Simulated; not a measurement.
# SbICu, BLYP +U with spin-orbit coupling: a self-consistent calculation at fixed positions

Program: an electronic-structure code (development build), plane waves with its own PAW datasets. The cell is a known structure type with other elements put in, then strained and with its atoms displaced. It was generated, and needn't be a real material.

## Input

Lengths are in Å, energies in eV and positions fractional. Keys for the starting density, mixing and convergence are left out.

```yaml
crystal:
  lattice:
    - [0.001671, 3.524518, 3.502938]
    - [3.53972, -0.025105, 3.529714]
    - [3.527868, 3.539442, -0.013253]
  atoms:
    - { symbol: Sb, position: [0.927622, 0.965201, 0.037976] }
    - { symbol: I, position: [0.503852, 0.51025, 0.482513] }
    - { symbol: Cu, position: [0.26161, 0.336386, 0.140321], spin: 1, spin_axis: [0.70595, 0.70826, -0.00265] }
kpoints:
  mp_grid: { grid: [5, 5, 5], shift: [0.5, 0.5, 0.5] }
magnetization:
  noncollinear: true
  spin_orbit: true
scf:
  occupations: { method: fermi_dirac }
hamiltonian:
  pseudopotentials: { kind: paw_fr }
  xc: blyp
  hubbard:
    projectors: all-electron-ortho-atomic
    sites: [{ species: Cu, l: d, u_eff: 3.6 }]
basis:
  ecutwfc: 420
```

## Result

- Free energy: -20670.1790 eV per cell, -6890.0597 eV per atom (its zero depends on the PAW datasets)
- Energy extrapolated to zero smearing: -20670.1359 eV per cell
- Valence electrons: 51
- k-points at the start of the run: 125
- Spin: spinor wavefunctions, with every site's spin moment under 0.01 μB

Electrons near each atom are the smooth valence density's integral over a sphere (radii in Å: Sb 1.40, I 1.40, Cu 1.40). The spheres may overlap, only waves up to 11 Å⁻¹ are summed, and the values aren't ionic charges.

| Atom | Electrons |
|---|---|
| Sb 1 | 13.00 |
| I 2 | 15.03 |
| Cu 3 | 18.33 |

Eigenvalues of the Hubbard occupation matrices (spin and orbital together):

- Cu 3 3d: 0.97 0.97 0.99 0.99 0.99 0.99 0.99 0.99 0.99 0.99

Long-wave Fourier components of the smooth valence density, as its integral over the cell times exp(-iG·r), in electrons:

| h k l | d, Å | Re | Im |
|---|---|---|---|
| 0 1 0 | 4.105 | -10.3 | -10.8 |
| 0 0 1 | 4.086 | 8.59 | -16.5 |
| 1 1 1 | 4.066 | -3.76 | 20.6 |
| 1 0 0 | 4.063 | -3.88 | -11.2 |
| 1 0 1 | 3.544 | 8.48 | -5.90 |
| 0 1 1 | 3.533 | 6.00 | -1.95 |
| 1 1 0 | 3.523 | 6.52 | 14.3 |
| 0 1 -1 | 2.513 | 19.6 | -10.8 |
| 1 -1 0 | 2.506 | 27.5 | 8.11 |
| 1 2 1 | 2.499 | 26.2 | -1.86 |
| 1 1 2 | 2.499 | 25.4 | 11.8 |
| 1 0 -1 | 2.490 | 23.7 | -5.55 |
| 2 1 1 | 2.485 | 26.3 | 5.73 |
| 1 -1 1 | 2.145 | 10.4 | -5.84 |

This state isn't known to be the ground state.
